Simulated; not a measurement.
# PdZn3NAl4Tl2, PBE +U: a self-consistent calculation at fixed positions

Program: an electronic-structure code (development build), plane waves with its own PAW datasets. The cell is a stack of two films. It was generated, and needn't be a real material.

## Input

Lengths are in Å, energies in eV and positions fractional. Keys for the starting density, mixing and convergence are left out.

```yaml
crystal:
  lattice:
    - [5.75295, -0.000433, 0.002938]
    - [0.000329, -4.368765, 0.00888]
    - [0.004008, -0.015959, 7.855979]
  atoms:
    - { symbol: Pd, position: [0.604435, 0.674599, 0.096343] }
    - { symbol: Zn, position: [0.344047, 0.145409, 0.229599] }
    - { symbol: Zn, position: [0.837312, 0.15376, 0.223562] }
    - { symbol: Zn, position: [0.067697, 0.660008, 0.091547] }
    - { symbol: "N", position: [0.109652, 0.113131, 0.07656] }
    - { symbol: Al, position: [0.374578, 0.258705, 0.479547] }
    - { symbol: Al, position: [0.888819, 0.204937, 0.510663] }
    - { symbol: Tl, position: [0.595921, 0.718787, 0.673635] }
    - { symbol: Tl, position: [0.103464, 0.230008, 0.878476] }
    - { symbol: Al, position: [0.081153, 0.735795, 0.683029] }
    - { symbol: Al, position: [0.590629, 0.235046, 0.878464] }
kpoints:
  mp_grid: { grid: [3, 4, 3], shift: [0.0, 0.0, 0.0] }
magnetization:
  spin_polarized: true
scf:
  occupations: { method: cold, width: 0.0142 }
hamiltonian:
  pseudopotentials: { kind: paw }
  xc: pbe
  hubbard:
    projectors: all-electron-ortho-atomic
    sites: [{ species: Pd, l: d, u_eff: 3.92 }]
basis:
  ecutwfc: 420
```

## Result

- Free energy: -42340.7489 eV per cell, -3849.1590 eV per atom (its zero depends on the PAW datasets)
- Energy extrapolated to zero smearing: -42340.7488 eV per cell
- Valence electrons: 97
- k-points at the start of the run: 19
- Spin: collinear, with every site's spin moment under 0.01 μB

Electrons near each atom are the smooth valence density's integral over a sphere (radii in Å: Pd 1.40, Zn 1.40, N 1.02, Al 1.40, Tl 1.40). The spheres may overlap, only waves up to 11 Å⁻¹ are summed, and the values aren't ionic charges.

| Atom | Electrons |
|---|---|
| Pd 1 | 17.31 |
| Zn 2 | 11.92 |
| Zn 3 | 11.57 |
| Zn 4 | 11.42 |
| N 5 | 5.51 |
| Al 6 | 2.24 |
| Al 7 | 2.06 |
| Tl 8 | 11.50 |
| Tl 9 | 12.47 |
| Al 10 | 2.09 |
| Al 11 | 2.04 |

Eigenvalues of the Hubbard occupation matrices (spin up; spin down):

- Pd 1 4d: 0.95 0.96 0.97 0.97 0.98; 0.95 0.96 0.97 0.97 0.98

Long-wave Fourier components of the smooth valence density, as its integral over the cell times exp(-iG·r), in electrons:

| h k l | d, Å | Re | Im |
|---|---|---|---|
| 0 0 1 | 7.856 | 29.8 | -18.1 |
| 1 0 0 | 5.753 | 0.06 | 2.31 |
| 1 0 1 | 4.644 | 9.72 | -4.41 |
| 1 0 -1 | 4.639 | 7.77 | -3.23 |
| 0 1 0 | 4.369 | 2.52 | -0.06 |
| 0 0 2 | 3.928 | -10.5 | -28.4 |
| 0 1 1 | 3.825 | -10.7 | -3.76 |
| 0 1 -1 | 3.812 | 3.17 | 9.96 |
| 1 1 0 | 3.479 | -9.32 | -20.2 |
| 1 -1 0 | 3.479 | 17.8 | 10.4 |
| 1 0 2 | 3.245 | 15.4 | 6.55 |
| 1 0 -2 | 3.242 | -4.83 | -11.7 |
| 1 1 1 | 3.186 | 2.36 | -10.1 |
| 1 -1 -1 | 3.184 | 14.3 | -2.53 |

This state isn't known to be the ground state.
